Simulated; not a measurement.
# Ge6P6, r2SCAN: a self-consistent calculation at fixed positions

Program: an electronic-structure code (development build), plane waves with its own PAW datasets. The cell is strained, with displaced atoms. It was generated, and needn't be a real material.

## Input

Lengths are in Å, energies in eV and positions fractional. Keys for the starting density, mixing and convergence are left out.

```yaml
crystal:
  lattice:
    - [-0.020332, 3.684526, -0.008785]
    - [7.724782, -1.884774, -0.009739]
    - [1.836371, 0.011776, -9.184898]
  atoms:
    - { symbol: Ge, position: [0.983651, 0.124522, 0.895488] }
    - { symbol: Ge, position: [0.903911, 0.861381, 0.099297] }
    - { symbol: Ge, position: [0.626934, 0.284924, 0.550036] }
    - { symbol: Ge, position: [0.387934, 0.73073, 0.436412] }
    - { symbol: Ge, position: [0.713312, 0.48761, 0.726684] }
    - { symbol: Ge, position: [0.27984, 0.506497, 0.281339] }
    - { symbol: P, position: [0.639853, 0.29489, 0.325332] }
    - { symbol: P, position: [0.385817, 0.675391, 0.675329] }
    - { symbol: P, position: [0.657304, 0.333769, 0.967842] }
    - { symbol: P, position: [0.36842, 0.675796, 0.062778] }
    - { symbol: P, position: [0.035095, 0.060837, 0.658961] }
    - { symbol: P, position: [0.948933, 0.936838, 0.34004] }
kpoints:
  mp_grid: { grid: [5, 3, 2], shift: [0.5, 0.5, 0.0] }
magnetization:
  spin_polarized: false
scf:
  occupations: { method: cold, width: 0.051 }
  lower_state_search: "off"
hamiltonian:
  pseudopotentials: { kind: paw }
  xc: r2scan
basis:
  ecutwfc: 500
```

## Result

- Free energy: -30369.9194 eV per cell, -2530.8266 eV per atom (its zero depends on the PAW datasets)
- Energy extrapolated to zero smearing: -30369.9194 eV per cell
- Valence electrons: 114
- k-points at the start of the run: 16
- Spin: not polarised

Electrons near each atom are the smooth valence density's integral over a sphere (radii in Å: Ge 1.40, P 1.39). The spheres may overlap, only waves up to 11 Å⁻¹ are summed, and the values aren't ionic charges.

| Atom | Electrons |
|---|---|
| Ge 1 | 12.90 |
| Ge 2 | 13.12 |
| Ge 3 | 13.21 |
| Ge 4 | 13.19 |
| Ge 5 | 13.25 |
| Ge 6 | 13.23 |
| P 7 | 4.69 |
| P 8 | 4.80 |
| P 9 | 4.30 |
| P 10 | 4.66 |
| P 11 | 4.27 |
| P 12 | 4.36 |

Long-wave Fourier components of the smooth valence density, as the integral over the cell of the density times exp(-iG·r), in electrons:

| h k l | d, Å | Re | Im |
|---|---|---|---|
| 0 0 1 | 9.181 | -8.49 | -1.38 |
| 0 1 0 | 7.562 | -12.0 | 0.41 |
| 0 1 1 | 6.502 | 35.0 | 1.08 |
| 0 1 -1 | 5.341 | -3.19 | 0.93 |
| 0 0 2 | 4.591 | 0.97 | 1.75 |
| 0 1 2 | 4.322 | 25.6 | 0.52 |
| 0 2 0 | 3.781 | -3.63 | 2.12 |
| 0 2 1 | 3.768 | 23.5 | 1.68 |
| 0 1 -2 | 3.619 | 13.2 | -1.17 |
| 1 -1 0 | 3.589 | 9.29 | 6.11 |
| 1 0 0 | 3.570 | -2.36 | 8.33 |
| 1 -1 -1 | 3.392 | 3.25 | 4.24 |
| 1 0 1 | 3.387 | 7.22 | 7.00 |
| 1 -1 1 | 3.296 | 36.5 | 2.94 |

This state isn't known to be the ground state.
